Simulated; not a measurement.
# Bi2Na2F12, r2SCAN: a self-consistent calculation at fixed positions

Program: an electronic-structure code (development build), plane waves with its own PAW datasets. The cell is strained, with displaced atoms. It was generated, and needn't be a real material.

## Input

Lengths are in Å, energies in eV and positions fractional. Keys for the starting density, mixing and convergence are left out.

```yaml
crystal:
  lattice:
    - [8.384837, 4.800569, -0.012068]
    - [-2.727812, 4.68429, -0.044337]
    - [-0.018656, -3.180941, 5.082968]
  atoms:
    - { symbol: Bi, position: [0.000953, 0.999876, 0.010247] }
    - { symbol: Bi, position: [0.501331, 0.507118, 0.994208] }
    - { symbol: Na, position: [0.24637, 0.747191, 0.501157] }
    - { symbol: Na, position: [0.746662, 0.249979, 0.488369] }
    - { symbol: F, position: [0.200501, 0.01647, 0.238126] }
    - { symbol: F, position: [0.70151, 0.515342, 0.238657] }
    - { symbol: F, position: [0.01393, 0.404447, 0.226238] }
    - { symbol: F, position: [0.511809, 0.905658, 0.23328] }
    - { symbol: F, position: [0.406931, 0.45133, 0.237918] }
    - { symbol: F, position: [0.908961, 0.942585, 0.238425] }
    - { symbol: F, position: [0.300224, 0.496084, 0.765356] }
    - { symbol: F, position: [0.8068, 0.997799, 0.780183] }
    - { symbol: F, position: [0.483873, 0.06927, 0.749699] }
    - { symbol: F, position: [0.980208, 0.577636, 0.753839] }
    - { symbol: F, position: [0.088027, 0.071139, 0.764206] }
    - { symbol: F, position: [0.590966, 0.567033, 0.762002] }
kpoints:
  mp_grid: { grid: [2, 4, 4], shift: [0.0, 0.0, 0.0] }
magnetization:
  spin_polarized: false
scf:
  occupations: { method: fermi_dirac }
  lower_state_search: "off"
hamiltonian:
  pseudopotentials: { kind: paw }
  xc: r2scan
basis:
  ecutwfc: 500
```

## Result

- Free energy: -37517.9474 eV per cell, -2344.8717 eV per atom (its zero depends on the PAW datasets)
- Energy extrapolated to zero smearing: -37517.9474 eV per cell
- Valence electrons: 132
- k-points at the start of the run: 20
- Spin: not polarised

Electrons near each atom are the smooth valence density's integral over a sphere (radii in Å: Bi 1.40, Na 1.40, F 0.96). The spheres may overlap, only waves up to 11 Å⁻¹ are summed, and the values aren't ionic charges.

| Atom | Electrons |
|---|---|
| Bi 1 | 13.28 |
| Bi 2 | 13.15 |
| Na 3 | 8.13 |
| Na 4 | 8.13 |
| F 5 | 6.70 |
| F 6 | 6.68 |
| F 7 | 6.75 |
| F 8 | 6.74 |
| F 9 | 6.69 |
| F 10 | 6.74 |
| F 11 | 6.70 |
| F 12 | 6.71 |
| F 13 | 6.66 |
| F 14 | 6.69 |
| F 15 | 6.69 |
| F 16 | 6.72 |

Long-wave Fourier components of the smooth valence density, as the integral over the cell of the density times exp(-iG·r), in electrons:

| h k l | d, Å | Re | Im |
|---|---|---|---|
| 1 0 0 | 9.199 | 0.44 | 0.03 |
| 1 0 -1 | 5.146 | 0.35 | 1.35 |
| 0 0 1 | 5.058 | 13.4 | -0.78 |
| 0 1 -1 | 4.810 | 0.86 | 1.28 |
| 0 1 0 | 4.745 | -0.13 | 0.79 |
| 2 0 0 | 4.600 | 21.4 | 0.62 |
| 1 1 -1 | 4.520 | 20.6 | 0.24 |
| 1 -1 0 | 4.510 | 19.7 | 2.87 |
| 2 0 -1 | 4.080 | 31.7 | -0.39 |
| 1 -1 1 | 4.045 | 31.7 | 1.31 |
| 1 1 0 | 3.976 | 32.1 | -2.93 |
| 1 0 1 | 3.952 | 1.07 | -0.23 |
| 2 -1 0 | 3.590 | 1.57 | -0.47 |
| 2 1 -1 | 3.574 | -1.18 | 0.91 |

This state isn't known to be the ground state.
